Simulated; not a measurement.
# Sm3Pd3Al3, PBE: a self-consistent calculation at fixed positions

Program: an electronic-structure code (development build), plane waves with its own PAW datasets. The cell is a slab in vacuum. It was generated, and needn't be a real material.

## Input

Lengths are in Å, energies in eV and positions fractional. Keys for the starting density, mixing and convergence are left out.

```yaml
crystal:
  lattice:
    - [7.640003, 0.0, 0.0]
    - [3.758943, -7.35463, 0.0]
    - [0.0, 0.0, 16.173521]
  atoms:
    - { symbol: Sm, position: [0.566846, 0.464, 0.06108] }
    - { symbol: Sm, position: [0.975845, 0.620796, 0.02636] }
    - { symbol: Sm, position: [0.33748, 0.215275, 0.142308] }
    - { symbol: Pd, position: [0.908298, 0.207327, 0.152277] }
    - { symbol: Al, position: [0.168473, 0.878753, 0.090287] }
    - { symbol: Al, position: [0.901684, 0.498342, 0.205212] }
    - { symbol: Al, position: [0.733319, 0.058388, 0.025748] }
    - { symbol: Pd, position: [0.218736, 0.56854, 0.200458] }
    - { symbol: Pd, position: [0.595729, 0.799712, 0.108895] }
kpoints:
  mp_grid: { grid: [3, 3, 1], shift: [0.0, 0.5, 0.0] }
magnetization:
  spin_polarized: false
scf:
  occupations: { method: fermi_dirac }
  lower_state_search: "off"
hamiltonian:
  pseudopotentials: { kind: paw }
  xc: pbe
basis:
  ecutwfc: 420
```

## Result

- Free energy: -47248.1223 eV per cell, -5249.7914 eV per atom (its zero depends on the PAW datasets)
- Energy extrapolated to zero smearing: -47246.7580 eV per cell
- Valence electrons: 111
- k-points at the start of the run: 5
- Spin: not polarised

Electrons near each atom are the smooth valence density's integral over a sphere (radii in Å: Sm 1.40, Pd 1.40, Al 1.40). The spheres may overlap, only waves up to 11 Å⁻¹ are summed, and the values aren't ionic charges.

| Atom | Electrons |
|---|---|
| Sm 1 | 13.68 |
| Sm 2 | 13.68 |
| Sm 3 | 13.67 |
| Pd 4 | 17.17 |
| Al 5 | 1.73 |
| Al 6 | 1.84 |
| Al 7 | 1.78 |
| Pd 8 | 17.12 |
| Pd 9 | 17.13 |

Long-wave Fourier components of the smooth valence density, as the integral over the cell of the density times exp(-iG·r), in electrons:

| h k l | d, Å | Re | Im |
|---|---|---|---|
| 0 0 1 | 16.174 | 74.8 | -67.9 |
| 0 0 2 | 8.087 | 6.12 | -75.5 |
| 0 1 0 | 7.355 | -24.7 | 0.32 |
| 1 0 0 | 6.803 | -0.07 | -0.27 |
| 1 1 0 | 6.757 | -6.65 | 4.93 |
| 0 1 1 | 6.695 | -21.3 | 16.5 |
| 0 1 -1 | 6.695 | -9.72 | -9.27 |
| 1 0 1 | 6.271 | -11.2 | 8.01 |
| 1 0 -1 | 6.271 | 4.82 | 8.18 |
| 1 1 1 | 6.235 | -4.15 | 1.84 |
| 1 1 -1 | 6.235 | -9.16 | -1.79 |
| 0 1 2 | 5.441 | -9.30 | 19.8 |
| 0 1 -2 | 5.441 | 2.86 | 3.33 |
| 0 0 3 | 5.391 | -29.9 | -34.0 |

This state isn't known to be the ground state. Spin polarisation was switched off, and a magnetic state may lie much lower.
